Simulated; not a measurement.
# K2OsCl6, a composed functional: a self-consistent calculation at fixed positions

Program: an electronic-structure code (development build), plane waves with its own PAW datasets. The cell is a slab in vacuum. It was generated, and needn't be a real material.

## Input

Lengths are in Å, energies in eV and positions fractional. Keys for the starting density, mixing and convergence are left out.

```yaml
crystal:
  lattice:
    - [6.97464, 0.0, 0.0]
    - [-3.491703, -6.023037, 0.0]
    - [0.0, 0.0, 20.10112321]
  atoms:
    - { symbol: K, position: [0.529866, 0.528909, 0.56384179] }
    - { symbol: K, position: [0.851361, 0.129743, 0.42795645] }
    - { symbol: Os, position: [0.151726, 0.819422, 0.50596964] }
    - { symbol: Cl, position: [0.511466, 0.003937, 0.56972454] }
    - { symbol: Cl, position: [0.019191, 0.98015, 0.56496513] }
    - { symbol: Cl, position: [0.822328, 0.662465, 0.43446947] }
    - { symbol: Cl, position: [0.309533, 0.686602, 0.44205926] }
    - { symbol: Cl, position: [0.340564, 0.184277, 0.42286194] }
    - { symbol: Cl, position: [0.018963, 0.539173, 0.57713806] }
kpoints:
  mp_grid: { grid: [3, 3, 1], shift: [0.5, 0.0, 0.0] }
magnetization:
  spin_polarized: false
scf:
  occupations: { method: fermi_dirac }
  lower_state_search: "off"
hamiltonian:
  pseudopotentials: { kind: paw }
  xc: { exchange: { slater: 0.87, pbe: 0.13 }, correlation: lyp }
efield:
  axis: 3
  dipole_correction: true
  amplitude: -0.129
basis:
  ecutwfc: 420
```

## Result

- Free energy: -20245.6356 eV per cell, -2249.5151 eV per atom (its zero depends on the PAW datasets)
- Energy extrapolated to zero smearing: -20245.4730 eV per cell
- Valence electrons: 76
- k-points at the start of the run: 5
- Spin: not polarised

Electrons near each atom are the smooth valence density's integral over a sphere (radii in Å: K 1.40, Os 1.40, Cl 1.28). The spheres may overlap, only waves up to 11 Å⁻¹ are summed, and the values aren't ionic charges.

| Atom | Electrons |
|---|---|
| K 1 | 7.78 |
| K 2 | 7.77 |
| Os 3 | 15.07 |
| Cl 4 | 6.11 |
| Cl 5 | 6.35 |
| Cl 6 | 6.14 |
| Cl 7 | 6.30 |
| Cl 8 | 6.07 |
| Cl 9 | 6.26 |

Long-wave Fourier components of the smooth valence density, as the integral over the cell of the density times exp(-iG·r), in electrons:

| h k l | d, Å | Re | Im |
|---|---|---|---|
| 0 0 1 | 20.101 | -69.4 | 0.64 |
| 0 0 2 | 10.051 | 51.6 | -1.20 |
| 0 0 3 | 6.700 | -28.2 | 1.64 |
| 1 -1 0 | 6.038 | -4.46 | -12.4 |
| 1 0 0 | 6.034 | 7.97 | -9.99 |
| 0 1 0 | 6.023 | 6.66 | 15.3 |
| 1 -1 1 | 5.783 | 5.89 | 10.8 |
| 1 -1 -1 | 5.783 | 2.93 | 13.2 |
| 1 0 1 | 5.779 | -7.01 | 9.24 |
| 1 0 -1 | 5.779 | -8.34 | 10.5 |
| 0 1 1 | 5.770 | -9.13 | -16.8 |
| 0 1 -1 | 5.770 | -3.57 | -13.5 |
| 1 -1 2 | 5.176 | -7.17 | -9.30 |
| 1 -1 -2 | 5.176 | -1.49 | -12.6 |

This state isn't known to be the ground state.
